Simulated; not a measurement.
# Se6In2Au4, r2SCAN: a self-consistent calculation at fixed positions

Program: an electronic-structure code (development build), plane waves with its own PAW datasets. The cell is a known structure type with other elements put in, at an estimated volume. It was generated, and needn't be a real material.

## Input

Lengths are in Å, energies in eV and positions fractional. Keys for the starting density, mixing and convergence are left out.

```yaml
crystal:
  lattice:
    - [3.580889, 6.193082, 0.0]
    - [3.580889, -6.193082, 0.0]
    - [2.346754, 0.0, -6.742762]
  atoms:
    - { symbol: Se, position: [0.762, 0.244, 0.014] }
    - { symbol: Se, position: [0.244, 0.762, 0.514] }
    - { symbol: In, position: [0.454, 0.272, 0.893] }
    - { symbol: In, position: [0.272, 0.454, 0.393] }
    - { symbol: Se, position: [0.052, 0.896, 0.015] }
    - { symbol: Se, position: [0.896, 0.052, 0.515] }
    - { symbol: Au, position: [0.788, 0.952, 0.884] }
    - { symbol: Au, position: [0.952, 0.788, 0.384] }
    - { symbol: Au, position: [0.628, 0.114, 0.384] }
    - { symbol: Au, position: [0.114, 0.628, 0.884] }
    - { symbol: Se, position: [0.409, 0.591, 0.0] }
    - { symbol: Se, position: [0.591, 0.409, 0.5] }
kpoints:
  mp_grid: { grid: [3, 3, 3], shift: [0.0, 0.0, 0.0] }
magnetization:
  spin_polarized: false
scf:
  occupations: { method: fermi_dirac }
  lower_state_search: "off"
hamiltonian:
  pseudopotentials: { kind: paw }
  xc: r2scan
basis:
  ecutwfc: 500
```

## Result

- Free energy: -96748.3947 eV per cell, -8062.3662 eV per atom (its zero depends on the PAW datasets)
- Energy extrapolated to zero smearing: -96748.3065 eV per cell
- Valence electrons: 198
- k-points at the start of the run: 10
- Spin: not polarised

Electrons near each atom are the smooth valence density's integral over a sphere (radii in Å: Se 1.40, In 1.40, Au 1.40). The spheres may overlap, only waves up to 11 Å⁻¹ are summed, and the values aren't ionic charges.

| Atom | Electrons |
|---|---|
| Se 1 | 15.21 |
| Se 2 | 15.21 |
| In 3 | 11.47 |
| In 4 | 11.47 |
| Se 5 | 15.27 |
| Se 6 | 15.27 |
| Au 7 | 18.07 |
| Au 8 | 18.07 |
| Au 9 | 18.04 |
| Au 10 | 18.04 |
| Se 11 | 15.17 |
| Se 12 | 15.17 |

Long-wave Fourier components of the smooth valence density, as its integral over the cell times exp(-iG·r), in electrons:

| h k l | d, Å | Re | Im |
|---|---|---|---|
| 1 -1 0 | 6.193 | -7.66 | 0.00 |
| 0 1 0 | 5.936 | 11.3 | 12.3 |
| 1 0 0 | 5.936 | 11.3 | 12.3 |
| 0 1 1 | 5.274 | -8.77 | 0.67 |
| 1 0 1 | 5.274 | 8.77 | -0.67 |
| 1 -1 1 | 4.561 | -6.22 | 8.64 |
| 1 -1 -1 | 4.561 | 6.22 | 8.64 |
| 0 1 -1 | 3.929 | -0.53 | 4.66 |
| 1 0 -1 | 3.929 | 0.53 | -4.66 |
| 1 -2 0 | 3.524 | 1.42 | -0.26 |
| 2 -1 0 | 3.524 | 1.42 | 0.26 |
| 1 1 0 | 3.382 | 63.3 | 74.4 |
| 1 0 2 | 3.380 | -4.82 | 6.00 |
| 0 1 2 | 3.380 | -4.82 | 6.00 |

This state isn't known to be the ground state.
